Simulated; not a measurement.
# BaEu2NiO5, a composed functional: a self-consistent calculation at fixed positions

Program: an electronic-structure code (development build), plane waves with its own PAW datasets. The cell is a slab in vacuum. It was generated, and needn't be a real material.

## Input

Lengths are in Å, energies in eV and positions fractional. Keys for the starting density, mixing and convergence are left out.

```yaml
crystal:
  lattice:
    - [5.805169, 0.0, 0.0]
    - [3.070302, -8.257394, 0.0]
    - [0.0, 0.0, 11.207994]
  atoms:
    - { symbol: Ba, position: [0.873385, 0.246214, 0.187743] }
    - { symbol: Eu, position: [0.627124, 0.738191, 0.105917] }
    - { symbol: Eu, position: [0.258736, 0.467555, 0.043697] }
    - { symbol: Ni, position: [0.419464, 0.127936, 0.072303] }
    - { symbol: O, position: [0.969176, 0.542094, 0.221308] }
    - { symbol: O, position: [0.455033, 0.54645, 0.23188] }
    - { symbol: O, position: [0.770792, 0.956983, 0.176643] }
    - { symbol: O, position: [0.301211, 0.91115, 0.183278] }
    - { symbol: O, position: [0.356949, 0.258239, 0.194799] }
kpoints:
  mp_grid: { grid: [4, 2, 1], shift: [0.5, 0.0, 0.0] }
magnetization:
  spin_polarized: false
scf:
  occupations: { method: fermi_dirac, width: 0.0601 }
  lower_state_search: "off"
hamiltonian:
  pseudopotentials: { kind: paw }
  xc: { exchange: { b88: 0.24, pbe: 0.76 }, correlation: pbe }
basis:
  ecutwfc: 420
```

## Result

- Free energy: -32163.2969 eV per cell, -3573.6997 eV per atom (its zero depends on the PAW datasets)
- Energy extrapolated to zero smearing: -32162.9768 eV per cell
- Valence electrons: 92
- k-points at the start of the run: 4
- Spin: not polarised

Electrons near each atom are the smooth valence density's integral over a sphere (radii in Å: Ba 1.40, Eu 1.40, Ni 1.38, O 0.95). The spheres may overlap, only waves up to 11 Å⁻¹ are summed, and the values aren't ionic charges.

| Atom | Electrons |
|---|---|
| Ba 1 | 7.32 |
| Eu 2 | 14.76 |
| Eu 3 | 14.73 |
| Ni 4 | 17.70 |
| O 5 | 5.38 |
| O 6 | 5.33 |
| O 7 | 5.35 |
| O 8 | 5.40 |
| O 9 | 5.54 |

Long-wave Fourier components of the smooth valence density, as its integral over the cell times exp(-iG·r), in electrons:

| h k l | d, Å | Re | Im |
|---|---|---|---|
| 0 0 1 | 11.208 | 55.8 | -58.9 |
| 0 1 0 | 8.257 | -4.90 | -6.40 |
| 0 1 1 | 6.648 | -3.17 | -3.83 |
| 0 1 -1 | 6.648 | 0.84 | -6.25 |
| 0 0 2 | 5.604 | -2.23 | -54.4 |
| 1 1 0 | 5.511 | -25.4 | 7.77 |
| 1 0 0 | 5.441 | -24.2 | -11.7 |
| 1 1 1 | 4.945 | -22.8 | 20.6 |
| 1 1 -1 | 4.945 | -21.6 | -2.81 |
| 1 0 1 | 4.895 | -21.3 | 0.47 |
| 1 0 -1 | 4.895 | -18.2 | -23.6 |
| 0 1 2 | 4.637 | -1.80 | -9.13 |
| 0 1 -2 | 4.637 | 1.14 | 1.96 |
| 0 2 0 | 4.129 | 3.86 | -9.99 |

This state isn't known to be the ground state.
